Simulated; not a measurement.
# Pd2CeB3, PBE: a self-consistent calculation at fixed positions

Program: an electronic-structure code (development build), plane waves with its own PAW datasets. The cell is a known structure type with other elements put in, at an estimated volume. It was generated, and needn't be a real material.

## Input

Lengths are in Å, energies in eV and positions fractional. Keys for the starting density, mixing and convergence are left out.

```yaml
crystal:
  lattice:
    - [4.834489, 0.0, 0.0]
    - [-2.417244, 4.186793, 0.0]
    - [0.0, 0.0, 3.810794]
  atoms:
    - { symbol: Pd, position: [0.3333, 0.6667, 0.0] }
    - { symbol: Pd, position: [0.6666, 0.3333, 0.0] }
    - { symbol: Ce, position: [0.0, 0.0, 0.0] }
    - { symbol: B, position: [0.5, 0.0, 0.5] }
    - { symbol: B, position: [0.5, 0.5, 0.5] }
    - { symbol: B, position: [0.0, 0.5, 0.5] }
kpoints:
  mp_grid: { grid: [4, 4, 5], shift: [0.0, 0.0, 0.5] }
magnetization:
  spin_polarized: false
scf:
  occupations: { method: fermi_dirac, width: 0.0951 }
  lower_state_search: "off"
hamiltonian:
  pseudopotentials: { kind: paw }
  xc: pbe
basis:
  ecutwfc: 420
```

## Result

- Free energy: -20987.8542 eV per cell, -3497.9757 eV per atom (its zero depends on the PAW datasets)
- Energy extrapolated to zero smearing: -20987.8094 eV per cell
- Valence electrons: 57
- k-points at the start of the run: 21
- Spin: not polarised

Electrons near each atom are the smooth valence density's integral over a sphere (radii in Å: Pd 1.40, Ce 1.40, B 1.15). The spheres may overlap, only waves up to 11 Å⁻¹ are summed, and the values aren't ionic charges.

| Atom | Electrons |
|---|---|
| Pd 1 | 17.73 |
| Pd 2 | 17.73 |
| Ce 3 | 9.54 |
| B 4 | 2.52 |
| B 5 | 2.52 |
| B 6 | 2.52 |

Long-wave Fourier components of the smooth valence density, as its integral over the cell times exp(-iG·r), in electrons:

| h k l | d, Å | Re | Im |
|---|---|---|---|
| 0 1 0 | 4.187 | -9.05 | 0.00 |
| 1 -1 0 | 4.187 | -9.05 | 0.00 |
| 1 0 0 | 4.187 | -9.05 | 0.00 |
| 0 0 1 | 3.811 | 28.2 | 0.00 |
| 0 1 1 | 2.818 | -5.83 | 0.00 |
| 0 1 -1 | 2.818 | -5.83 | 0.00 |
| 1 0 1 | 2.818 | -5.84 | 0.00 |
| 1 0 -1 | 2.818 | -5.84 | 0.00 |
| 1 -1 1 | 2.818 | -5.84 | 0.00 |
| 1 -1 -1 | 2.818 | -5.84 | 0.00 |
| 1 -2 0 | 2.417 | 20.8 | 0.01 |
| 1 1 0 | 2.417 | 20.8 | 0.01 |
| 2 -1 0 | 2.417 | 20.8 | 0.01 |
| 0 2 0 | 2.093 | -4.65 | 0.00 |

This state isn't known to be the ground state.
